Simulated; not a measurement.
# Zn2CaSSb, revPBE: a self-consistent calculation at fixed positions

Program: an electronic-structure code (development build), plane waves with its own PAW datasets. The cell is a crystal's, with a point defect. It was generated, and needn't be a real material.

## Input

Lengths are in Å, energies in eV and positions fractional. Keys for the starting density, mixing and convergence are left out.

```yaml
crystal:
  lattice:
    - [4.472099, -0.000143, 0.005236]
    - [-2.236173, 3.874443, -0.008821]
    - [0.0088, -0.012038, 7.531588]
  atoms:
    - { symbol: Zn, position: [0.328875, 0.664657, 0.624793] }
    - { symbol: Zn, position: [0.668167, 0.352598, 0.38483] }
    - { symbol: Ca, position: [0.014087, 0.014826, 3.7e-05] }
    - { symbol: S, position: [0.341336, 0.662908, 0.281149] }
    - { symbol: Sb, position: [0.692056, 0.336442, 0.745287] }
kpoints:
  mp_grid: { grid: [5, 5, 3], shift: [0.0, 0.0, 0.5] }
magnetization:
  spin_polarized: false
scf:
  occupations: { method: fermi_dirac }
  lower_state_search: "off"
hamiltonian:
  pseudopotentials: { kind: paw }
  xc: revpbe
basis:
  ecutwfc: 420
```

## Result

- Free energy: -15863.3954 eV per cell, -3172.6791 eV per atom (its zero depends on the PAW datasets)
- Energy extrapolated to zero smearing: -15863.3691 eV per cell
- Valence electrons: 55
- k-points at the start of the run: 38
- Spin: not polarised

Electrons near each atom are the smooth valence density's integral over a sphere (radii in Å: Zn 1.40, Ca 1.40, S 1.32, Sb 1.40). The spheres may overlap, only waves up to 11 Å⁻¹ are summed, and the values aren't ionic charges.

| Atom | Electrons |
|---|---|
| Zn 1 | 11.16 |
| Zn 2 | 11.04 |
| Ca 3 | 8.32 |
| S 4 | 5.20 |
| Sb 5 | 13.26 |

Long-wave Fourier components of the smooth valence density, as its integral over the cell times exp(-iG·r), in electrons:

| h k l | d, Å | Re | Im |
|---|---|---|---|
| 0 0 1 | 7.532 | -8.98 | 8.91 |
| 0 1 0 | 3.874 | -11.4 | -6.08 |
| 1 -1 0 | 3.873 | -10.2 | -5.62 |
| 1 0 0 | 3.873 | -8.35 | 6.24 |
| 0 0 2 | 3.766 | -6.22 | 0.73 |
| 0 1 -1 | 3.450 | 13.0 | 2.17 |
| 1 -1 1 | 3.450 | 12.3 | -5.19 |
| 1 0 1 | 3.445 | 11.8 | -2.44 |
| 1 0 -1 | 3.444 | 14.0 | 1.33 |
| 0 1 1 | 3.441 | 14.8 | -4.07 |
| 1 -1 -1 | 3.439 | 12.8 | 6.00 |
| 1 -1 2 | 2.705 | 23.4 | 4.52 |
| 0 1 -2 | 2.705 | -2.31 | 4.78 |
| 1 0 2 | 2.701 | -4.15 | -5.81 |

This state isn't known to be the ground state.
